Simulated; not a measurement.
# Sc2Fe4, LDA: a self-consistent calculation at fixed positions

Program: an electronic-structure code (development build), plane waves with its own PAW datasets. The cell is a known structure type with other elements put in, at an estimated volume. It was generated, and needn't be a real material.

## Input

Lengths are in Å, energies in eV and positions fractional. Keys for the starting density, mixing and convergence are left out.

```yaml
crystal:
  lattice:
    - [0.0, 3.563281, 3.563281]
    - [3.563281, 0.0, 3.563281]
    - [3.563281, 3.563281, 0.0]
  atoms:
    - { symbol: Sc, position: [0.0, 0.0, 0.0] }
    - { symbol: Sc, position: [0.25, 0.25, 0.25] }
    - { symbol: Fe, position: [0.625, 0.625, 0.625] }
    - { symbol: Fe, position: [0.125, 0.625, 0.625] }
    - { symbol: Fe, position: [0.625, 0.625, 0.125] }
    - { symbol: Fe, position: [0.625, 0.125, 0.625] }
kpoints:
  mp_grid: { grid: [5, 5, 5], shift: [0.0, 0.0, 0.0] }
magnetization:
  spin_polarized: false
scf:
  occupations: { method: fermi_dirac, width: 0.1267 }
  lower_state_search: "off"
hamiltonian:
  pseudopotentials: { kind: paw }
  xc: lda
basis:
  ecutwfc: 420
```

## Result

- Free energy: -21858.4653 eV per cell, -3643.0775 eV per atom (its zero depends on the PAW datasets)
- Energy extrapolated to zero smearing: -21858.1455 eV per cell
- Valence electrons: 86
- k-points at the start of the run: 10
- Spin: not polarised

Electrons near each atom are the smooth valence density's integral over a sphere (radii in Å: Sc 1.40, Fe 1.40). The spheres may overlap, only waves up to 11 Å⁻¹ are summed, and the values aren't ionic charges.

| Atom | Electrons |
|---|---|
| Sc 1 | 9.59 |
| Sc 2 | 9.59 |
| Fe 3 | 15.82 |
| Fe 4 | 15.82 |
| Fe 5 | 15.82 |
| Fe 6 | 15.82 |

Long-wave Fourier components of the smooth valence density, as its integral over the cell times exp(-iG·r), in electrons:

| h k l | d, Å | Re | Im |
|---|---|---|---|
| 0 0 1 | 4.114 | -10.8 | 10.8 |
| 0 1 0 | 4.114 | -10.8 | 10.8 |
| 1 0 0 | 4.114 | -10.8 | 10.8 |
| 1 1 1 | 4.114 | -10.8 | -10.8 |
| 0 1 -1 | 2.520 | 10.6 | 0.00 |
| 1 0 -1 | 2.520 | 10.6 | 0.00 |
| 1 1 2 | 2.520 | 10.6 | 0.00 |
| 1 2 1 | 2.520 | 10.6 | 0.00 |
| 1 -1 0 | 2.520 | 10.6 | 0.00 |
| 2 1 1 | 2.520 | 10.6 | 0.00 |
| 0 1 2 | 2.149 | 17.1 | 17.1 |
| 0 2 1 | 2.149 | 17.1 | 17.1 |
| 1 0 2 | 2.149 | 17.1 | 17.1 |
| 1 1 -1 | 2.149 | 17.1 | -17.1 |

This state isn't known to be the ground state.
